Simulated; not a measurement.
# F6TiAg, r2SCAN: a self-consistent calculation at fixed positions

Program: an electronic-structure code (development build), plane waves with its own PAW datasets. The cell matches entry 1509334 of the Crystallography Open Database, at 0.992 times its volume per atom.

## Input

Lengths are in Å, energies in eV and positions fractional. Keys for the starting density, mixing and convergence are left out.

```yaml
crystal:
  lattice:
    - [5.1462103, 0.0, 0.0]
    - [-2.4536652, 4.5247356, 0.0]
    - [-0.12544386, -2.98902067, 4.80455579]
  atoms:
    - { symbol: F, position: [0.5802, 0.4397, 0.7236] }
    - { symbol: F, position: [0.4198, 0.5603, 0.2764] }
    - { symbol: Ti, position: [0.5, 0.0, 0.5] }
    - { symbol: F, position: [0.2685, 0.8775, 0.7277] }
    - { symbol: F, position: [0.7315, 0.1225, 0.2723] }
    - { symbol: F, position: [0.8632, 0.1258, 0.7329] }
    - { symbol: F, position: [0.1368, 0.8742, 0.2671] }
    - { symbol: Ag, position: [0.0, 0.0, 0.0] }
kpoints:
  mp_grid: { grid: [4, 5, 4], shift: [0.0, 0.0, 0.0] }
magnetization:
  spin_polarized: true
scf:
  occupations: { method: tetrahedron }
hamiltonian:
  pseudopotentials: { kind: paw }
  xc: r2scan
basis:
  ecutwfc: 500
```

## Result

- Free energy: -14971.4977 eV per cell, -1871.4372 eV per atom (its zero depends on the PAW datasets)
- Valence electrons: 73
- k-points at the start of the run: 42
- Spin: collinear
- Total spin moment of the cell: about 1.0 μB

Electrons near each atom are the smooth valence density's integral over a sphere (radii in Å: F 0.96, Ti 1.40, Ag 1.40). The spheres may overlap, only waves up to 11 Å⁻¹ are summed, and the values aren't ionic charges. The spin moments are the program's own, from other spheres that don't overlap.

| Atom | Electrons | Spin moment, μB |
|---|---|---|
| F 1 | 6.75 | 0.01 |
| F 2 | 6.75 | 0.01 |
| Ti 3 | 12.30 | 0.01 |
| F 4 | 6.74 | 0.06 |
| F 5 | 6.74 | 0.06 |
| F 6 | 6.74 | 0.09 |
| F 7 | 6.74 | 0.09 |
| Ag 8 | 17.80 | 0.63 |

Long-wave Fourier components of the smooth valence density, as the integral over the cell of the density times exp(-iG·r), in electrons:

| h k l | d, Å | Re | Im |
|---|---|---|---|
| 0 0 1 | 4.805 | 1.20 | 0.00 |
| 0 1 -1 | 4.310 | 1.27 | 0.00 |
| 1 0 0 | 4.309 | 2.03 | 0.00 |
| 1 -1 0 | 4.241 | 3.62 | 0.00 |
| 0 1 0 | 3.842 | 28.4 | 0.00 |
| 1 0 -1 | 3.841 | 26.6 | 0.00 |
| 1 -1 1 | 3.751 | 27.3 | 0.00 |
| 0 1 -2 | 2.811 | 14.2 | 0.00 |
| 1 0 1 | 2.811 | 17.0 | 0.00 |
| 1 -1 -1 | 2.809 | 14.4 | 0.00 |
| 1 1 -1 | 2.633 | 5.55 | 0.00 |
| 1 -2 1 | 2.573 | 3.45 | 0.00 |
| 2 -1 0 | 2.572 | 2.16 | 0.00 |
| 0 1 1 | 2.438 | 8.10 | 0.00 |

This state isn't known to be the ground state.
